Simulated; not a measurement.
# Ge8Li8, a composed functional: a self-consistent calculation at fixed positions

Program: an electronic-structure code (development build), plane waves with its own PAW datasets. The cell is a crystal's, with a point defect. It was generated, and needn't be a real material.

## Input

Lengths are in Å, energies in eV and positions fractional. Keys for the starting density, mixing and convergence are left out.

```yaml
crystal:
  lattice:
    - [0.00761, -0.007923, 5.877622]
    - [4.957774, -4.94338, 2.951922]
    - [4.960859, 4.954076, -2.939075]
  atoms:
    - { symbol: Ge, position: [0.561091, 0.172416, 0.056782] }
    - { symbol: Ge, position: [0.232577, 0.436827, 0.162668] }
    - { symbol: Ge, position: [0.165042, 0.341295, 0.443892] }
    - { symbol: Ge, position: [0.005698, 0.051605, 0.344633] }
    - { symbol: Ge, position: [0.458567, 0.83084, 0.93569] }
    - { symbol: Ge, position: [0.788269, 0.558816, 0.839851] }
    - { symbol: Li, position: [0.833442, 0.66989, 0.555453] }
    - { symbol: Ge, position: [0.9878, 0.950798, 0.662885] }
    - { symbol: Li, position: [0.950752, 0.190271, 0.944879] }
    - { symbol: Li, position: [0.652421, 0.540341, 0.190857] }
    - { symbol: Li, position: [0.679113, 0.303912, 0.533519] }
    - { symbol: Ge, position: [0.523191, 0.941328, 0.306859] }
    - { symbol: Li, position: [0.045972, 0.801532, 0.046125] }
    - { symbol: Li, position: [0.35219, 0.465313, 0.800385] }
    - { symbol: Li, position: [0.316579, 0.68918, 0.457852] }
    - { symbol: Li, position: [0.501825, 0.041397, 0.69923] }
kpoints:
  mp_grid: { grid: [4, 3, 3], shift: [0.0, 0.0, 0.0] }
magnetization:
  spin_polarized: false
scf:
  occupations: { method: tetrahedron }
  lower_state_search: "off"
hamiltonian:
  pseudopotentials: { kind: paw }
  xc: { exchange: { slater: 0.41, rpbe: 0.59 }, correlation: lyp }
basis:
  ecutwfc: 420
```

## Result

- Free energy: -35635.1921 eV per cell, -2227.1995 eV per atom (its zero depends on the PAW datasets)
- Valence electrons: 136
- k-points at the start of the run: 19
- Spin: not polarised

Electrons near each atom are the smooth valence density's integral over a sphere (radii in Å: Ge 1.40, Li 1.40). The spheres may overlap, only waves up to 11 Å⁻¹ are summed, and the values aren't ionic charges.

| Atom | Electrons |
|---|---|
| Ge 1 | 12.93 |
| Ge 2 | 12.96 |
| Ge 3 | 12.90 |
| Ge 4 | 12.91 |
| Ge 5 | 12.92 |
| Ge 6 | 12.91 |
| Li 7 | 2.89 |
| Ge 8 | 12.89 |
| Li 9 | 2.65 |
| Li 10 | 2.64 |
| Li 11 | 2.66 |
| Ge 12 | 12.68 |
| Li 13 | 2.66 |
| Li 14 | 2.62 |
| Li 15 | 2.63 |
| Li 16 | 2.67 |

Long-wave Fourier components of the smooth valence density, as its integral over the cell times exp(-iG·r), in electrons:

| h k l | d, Å | Re | Im |
|---|---|---|---|
| 0 0 1 | 7.011 | 5.31 | -12.2 |
| 0 1 0 | 6.996 | 14.0 | -5.10 |
| 1 1 0 | 5.062 | -13.5 | 0.02 |
| 1 1 -1 | 5.059 | -18.3 | -10.2 |
| 1 0 -1 | 5.051 | -9.58 | 0.28 |
| 1 0 0 | 5.047 | -1.64 | -4.79 |
| 0 1 1 | 4.959 | -27.0 | 0.61 |
| 0 1 -1 | 4.945 | 8.48 | 11.9 |
| 1 2 0 | 3.543 | 42.5 | -0.03 |
| 1 1 1 | 3.543 | 6.31 | 10.2 |
| 1 2 -1 | 3.539 | 25.4 | -10.8 |
| 1 1 -2 | 3.539 | -40.6 | 14.2 |
| 1 0 -2 | 3.539 | -3.03 | -3.37 |
| 1 0 1 | 3.535 | -42.2 | 14.7 |

This state isn't known to be the ground state.
